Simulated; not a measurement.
# Rb2Br6W, r2SCAN: a self-consistent calculation at fixed positions

Program: an electronic-structure code (development build), plane waves with its own PAW datasets. The cell matches entry 8104193 of the Crystallography Open Database, at 0.982 times its volume per atom.

## Input

Lengths are in Å, energies in eV and positions fractional. Keys for the starting density, mixing and convergence are left out.

```yaml
crystal:
  lattice:
    - [0.0, 5.212764, 5.212764]
    - [5.212764, 0.0, 5.212764]
    - [5.212764, 5.212764, 0.0]
  atoms:
    - { symbol: Rb, position: [0.25, 0.25, 0.25] }
    - { symbol: Rb, position: [0.75, 0.75, 0.75] }
    - { symbol: Br, position: [0.75979, 0.24021, 0.24021] }
    - { symbol: Br, position: [0.24021, 0.75979, 0.24021] }
    - { symbol: Br, position: [0.24021, 0.75979, 0.75979] }
    - { symbol: Br, position: [0.75979, 0.24021, 0.75979] }
    - { symbol: Br, position: [0.24021, 0.24021, 0.75979] }
    - { symbol: Br, position: [0.75979, 0.75979, 0.24021] }
    - { symbol: W, position: [0.0, 0.0, 0.0] }
kpoints:
  mp_grid: { grid: [3, 3, 3], shift: [0.0, 0.0, 0.0] }
magnetization:
  spin_polarized: false
scf:
  occupations: { method: fermi_dirac, width: 0.0776 }
  lower_state_search: "off"
hamiltonian:
  pseudopotentials: { kind: paw }
  xc: r2scan
basis:
  ecutwfc: 500
```

## Result

- Free energy: -33721.2085 eV per cell, -3746.8009 eV per atom (its zero depends on the PAW datasets)
- Energy extrapolated to zero smearing: -33721.1182 eV per cell
- Valence electrons: 74
- k-points at the start of the run: 4
- Spin: not polarised

Electrons near each atom are the smooth valence density's integral over a sphere (radii in Å: Rb 1.40, Br 1.40, W 1.40). The spheres may overlap, only waves up to 11 Å⁻¹ are summed, and the values aren't ionic charges.

| Atom | Electrons |
|---|---|
| Rb 1 | 7.45 |
| Rb 2 | 7.45 |
| Br 3 | 6.17 |
| Br 4 | 6.17 |
| Br 5 | 6.17 |
| Br 6 | 6.17 |
| Br 7 | 6.17 |
| Br 8 | 6.17 |
| W 9 | 12.35 |

Long-wave Fourier components of the smooth valence density, as its integral over the cell times exp(-iG·r), in electrons:

| h k l | d, Å | Re | Im |
|---|---|---|---|
| 0 0 1 | 6.019 | 13.6 | 0.00 |
| 0 1 0 | 6.019 | 13.6 | 0.00 |
| 1 0 0 | 6.019 | 13.6 | 0.00 |
| 1 1 1 | 6.019 | 13.6 | 0.00 |
| 0 1 1 | 5.213 | 8.28 | 0.00 |
| 1 0 1 | 5.213 | 8.28 | 0.00 |
| 1 1 0 | 5.213 | 8.28 | 0.00 |
| 1 2 1 | 3.686 | 11.4 | 0.00 |
| 2 1 1 | 3.686 | 11.4 | 0.00 |
| 0 1 -1 | 3.686 | 11.4 | 0.00 |
| 1 0 -1 | 3.686 | 11.4 | 0.00 |
| 1 1 2 | 3.686 | 11.4 | 0.00 |
| 1 -1 0 | 3.686 | 11.4 | 0.00 |
| 0 1 2 | 3.143 | 7.23 | 0.00 |

This state isn't known to be the ground state.
